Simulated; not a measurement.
# Fe2K2S4, PBE: a self-consistent calculation at fixed positions

Program: an electronic-structure code (development build), plane waves with its own PAW datasets. The cell is disordered. It was generated, and needn't be a real material.

## Input

Lengths are in Å, energies in eV and positions fractional. Keys for the starting density, mixing and convergence are left out.

```yaml
crystal:
  lattice:
    - [5.781215, -0.178181, 1.136494]
    - [-0.308067, 6.455101, 0.17639]
    - [-0.05893, -1.942201, 5.930306]
  atoms:
    - { symbol: Fe, position: [0.837442, 0.141283, 0.221472] }
    - { symbol: Fe, position: [0.138836, 0.954542, 0.788888] }
    - { symbol: K, position: [0.017977, 0.660111, 0.267288] }
    - { symbol: K, position: [0.598104, 0.709017, 0.876244] }
    - { symbol: S, position: [0.497866, 0.822407, 0.434703] }
    - { symbol: S, position: [0.549086, 0.187575, 0.798866] }
    - { symbol: S, position: [0.189645, 0.355648, 0.710878] }
    - { symbol: S, position: [0.362324, 0.131018, 0.310128] }
kpoints:
  mp_grid: { grid: [3, 3, 3], shift: [0.5, 0.5, 0.0] }
magnetization:
  spin_polarized: false
scf:
  occupations: { method: fermi_dirac }
  lower_state_search: "off"
hamiltonian:
  pseudopotentials: { kind: paw }
  xc: pbe
basis:
  ecutwfc: 420
```

## Result

- Free energy: -15636.9724 eV per cell, -1954.6215 eV per atom (its zero depends on the PAW datasets)
- Energy extrapolated to zero smearing: -15636.6049 eV per cell
- Valence electrons: 74
- k-points at the start of the run: 14
- Spin: not polarised

Electrons near each atom are the smooth valence density's integral over a sphere (radii in Å: Fe 1.40, K 1.40, S 1.32). The spheres may overlap, only waves up to 11 Å⁻¹ are summed, and the values aren't ionic charges.

| Atom | Electrons |
|---|---|
| Fe 1 | 14.88 |
| Fe 2 | 14.94 |
| K 3 | 7.83 |
| K 4 | 7.85 |
| S 5 | 5.08 |
| S 6 | 4.95 |
| S 7 | 4.99 |
| S 8 | 4.95 |

Long-wave Fourier components of the smooth valence density, as its integral over the cell times exp(-iG·r), in electrons:

| h k l | d, Å | Re | Im |
|---|---|---|---|
| 0 1 0 | 6.197 | 21.7 | -1.26 |
| 0 0 1 | 5.895 | 4.70 | 0.59 |
| 1 0 0 | 5.793 | 7.24 | -2.05 |
| 0 1 -1 | 5.021 | 9.59 | -1.93 |
| 1 0 1 | 4.537 | 19.6 | -2.03 |
| 1 -1 0 | 4.276 | -0.01 | -0.30 |
| 1 1 0 | 4.189 | 9.59 | -4.47 |
| 1 -1 1 | 4.141 | 18.2 | 15.6 |
| 1 0 -1 | 3.819 | -14.8 | 10.7 |
| 0 1 1 | 3.781 | -4.96 | 2.63 |
| 1 1 -1 | 3.522 | -5.27 | -1.49 |
| 1 1 1 | 3.316 | 18.0 | -2.99 |
| 0 2 -1 | 3.121 | 22.8 | -13.4 |
| 0 2 0 | 3.098 | -3.67 | -12.0 |

This state isn't known to be the ground state.
